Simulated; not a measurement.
# C5NH4F, LDA: a self-consistent calculation at fixed positions

Program: an electronic-structure code (development build), plane waves with its own PAW datasets. The system is an isolated atom, molecule or cluster in a periodic box.

## Input

Lengths are in Å, energies in eV and positions fractional. Keys for the starting density, mixing and convergence are left out.

```yaml
crystal:
  lattice:
    - [9.315051, 0.0, 0.0]
    - [0.0, 11.625084, 0.0]
    - [0.0, 0.0, 12.175574]
  atoms:
    - { symbol: C, position: [0.51424886, 0.584772932, 0.57191613] }
    - { symbol: C, position: [0.454520738, 0.479495669, 0.598498458] }
    - { symbol: C, position: [0.440692438, 0.395084364, 0.514039048] }
    - { symbol: "N", position: [0.488144528, 0.415367294, 0.413249663] }
    - { symbol: C, position: [0.544730191, 0.516871776, 0.38368028] }
    - { symbol: C, position: [0.558333151, 0.605396913, 0.462322074] }
    - { symbol: H, position: [0.529927199, 0.654575926, 0.629991941] }
    - { symbol: F, position: [0.411574752, 0.460138912, 0.699701338] }
    - { symbol: H, position: [0.392516237, 0.31451889, 0.537295657] }
    - { symbol: H, position: [0.580432989, 0.529923596, 0.300298662] }
    - { symbol: H, position: [0.607483763, 0.68548111, 0.440494703] }
kpoints:
  mp_grid: { grid: [1, 1, 1], shift: [0.0, 0.0, 0.0] }
magnetization:
  spin_polarized: false
scf:
  occupations: { method: cold, width: 0.0153 }
  lower_state_search: "off"
hamiltonian:
  pseudopotentials: { kind: paw }
  xc: lda
basis:
  ecutwfc: 420
```

## Result

- Free energy: -2442.6977 eV per cell, -222.0634 eV per atom (its zero depends on the PAW datasets)
- Energy extrapolated to zero smearing: -2442.6977 eV per cell
- Valence electrons: 36
- k-points at the start of the run: 1
- Spin: not polarised

Electrons near each atom are the smooth valence density's integral over a sphere (radii in Å: C 1.06, N 1.02, H 0.66, F 0.96). The spheres may overlap, only waves up to 11 Å⁻¹ are summed, and the values aren't ionic charges.

| Atom | Electrons |
|---|---|
| C 1 | 4.67 |
| C 2 | 5.12 |
| C 3 | 4.82 |
| N 4 | 5.46 |
| C 5 | 4.80 |
| C 6 | 4.63 |
| H 7 | 0.85 |
| F 8 | 6.85 |
| H 9 | 0.87 |
| H 10 | 0.87 |
| H 11 | 0.88 |

Long-wave Fourier components of the smooth valence density, as its integral over the cell times exp(-iG·r), in electrons:

| h k l | d, Å | Re | Im |
|---|---|---|---|
| 0 0 1 | 12.176 | -26.2 | 4.37 |
| 0 1 0 | 11.625 | -30.2 | -1.47 |
| 1 0 0 | 9.315 | -31.8 | -3.07 |
| 0 1 1 | 8.408 | 22.1 | -3.68 |
| 0 1 -1 | 8.408 | 20.5 | 4.70 |
| 1 0 1 | 7.398 | 28.6 | -2.48 |
| 1 0 -1 | 7.398 | 18.0 | 4.43 |
| 1 1 0 | 7.269 | 22.5 | 4.19 |
| 1 -1 0 | 7.269 | 31.0 | 1.75 |
| 1 1 1 | 6.242 | -21.1 | 1.28 |
| 1 1 -1 | 6.242 | -10.5 | -4.05 |
| 1 -1 1 | 6.242 | -26.8 | 3.44 |
| 1 -1 -1 | 6.242 | -17.9 | -4.46 |
| 0 0 2 | 6.088 | 7.59 | -1.35 |

This state isn't known to be the ground state.
